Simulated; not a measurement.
# AsISr2, PBE: a self-consistent calculation at fixed positions

Program: an electronic-structure code (development build), plane waves with its own PAW datasets. The cell is a known structure type with other elements put in, then strained and with its atoms displaced. It was generated, and needn't be a real material.

## Input

Lengths are in Å, energies in eV and positions fractional. Keys for the starting density, mixing and convergence are left out.

```yaml
crystal:
  lattice:
    - [2.281465, 3.905287, 0.032504]
    - [-2.299727, 3.91583, 0.044938]
    - [-2.31465, 1.38434, 7.759198]
  atoms:
    - { symbol: As, position: [0.494395, 0.007252, 0.501502] }
    - { symbol: I, position: [0.010591, 0.00308, 0.002064] }
    - { symbol: Sr, position: [0.24969, 0.517968, 0.697521] }
    - { symbol: Sr, position: [0.767704, 0.460234, 0.308449] }
kpoints:
  mp_grid: { grid: [5, 5, 3], shift: [0.0, 0.5, 0.0] }
magnetization:
  spin_polarized: false
scf:
  occupations: { method: fermi_dirac, width: 0.0328 }
  lower_state_search: "off"
hamiltonian:
  pseudopotentials: { kind: paw }
  xc: pbe
basis:
  ecutwfc: 420
```

## Result

- Free energy: -19463.2344 eV per cell, -4865.8086 eV per atom (its zero depends on the PAW datasets)
- Energy extrapolated to zero smearing: -19463.2344 eV per cell
- Valence electrons: 52
- k-points at the start of the run: 38
- Spin: not polarised

Electrons near each atom are the smooth valence density's integral over a sphere (radii in Å: As 1.40, I 1.40, Sr 1.40). The spheres may overlap, only waves up to 11 Å⁻¹ are summed, and the values aren't ionic charges.

| Atom | Electrons |
|---|---|
| As 1 | 14.19 |
| I 2 | 15.15 |
| Sr 3 | 8.06 |
| Sr 4 | 8.06 |

Long-wave Fourier components of the smooth valence density, as its integral over the cell times exp(-iG·r), in electrons:

| h k l | d, Å | Re | Im |
|---|---|---|---|
| 0 0 1 | 7.739 | -4.58 | 0.04 |
| 0 1 1 | 3.914 | 2.42 | 0.36 |
| 1 0 0 | 3.893 | 1.06 | -1.28 |
| 0 0 2 | 3.869 | 14.9 | -0.20 |
| 1 1 0 | 3.843 | 1.81 | -0.90 |
| 0 1 0 | 3.732 | 12.2 | -1.54 |
| 1 0 -1 | 3.729 | 12.5 | 0.27 |
| 1 1 1 | 3.728 | 12.2 | -1.36 |
| 0 1 2 | 3.294 | 30.6 | -0.93 |
| 1 0 1 | 3.271 | 30.9 | -1.26 |
| 1 1 -1 | 3.214 | 30.2 | -0.51 |
| 1 1 2 | 3.020 | 5.07 | -0.96 |
| 1 0 -2 | 2.999 | 5.60 | -1.05 |
| 0 1 -1 | 2.992 | 4.70 | 0.70 |

This state isn't known to be the ground state.
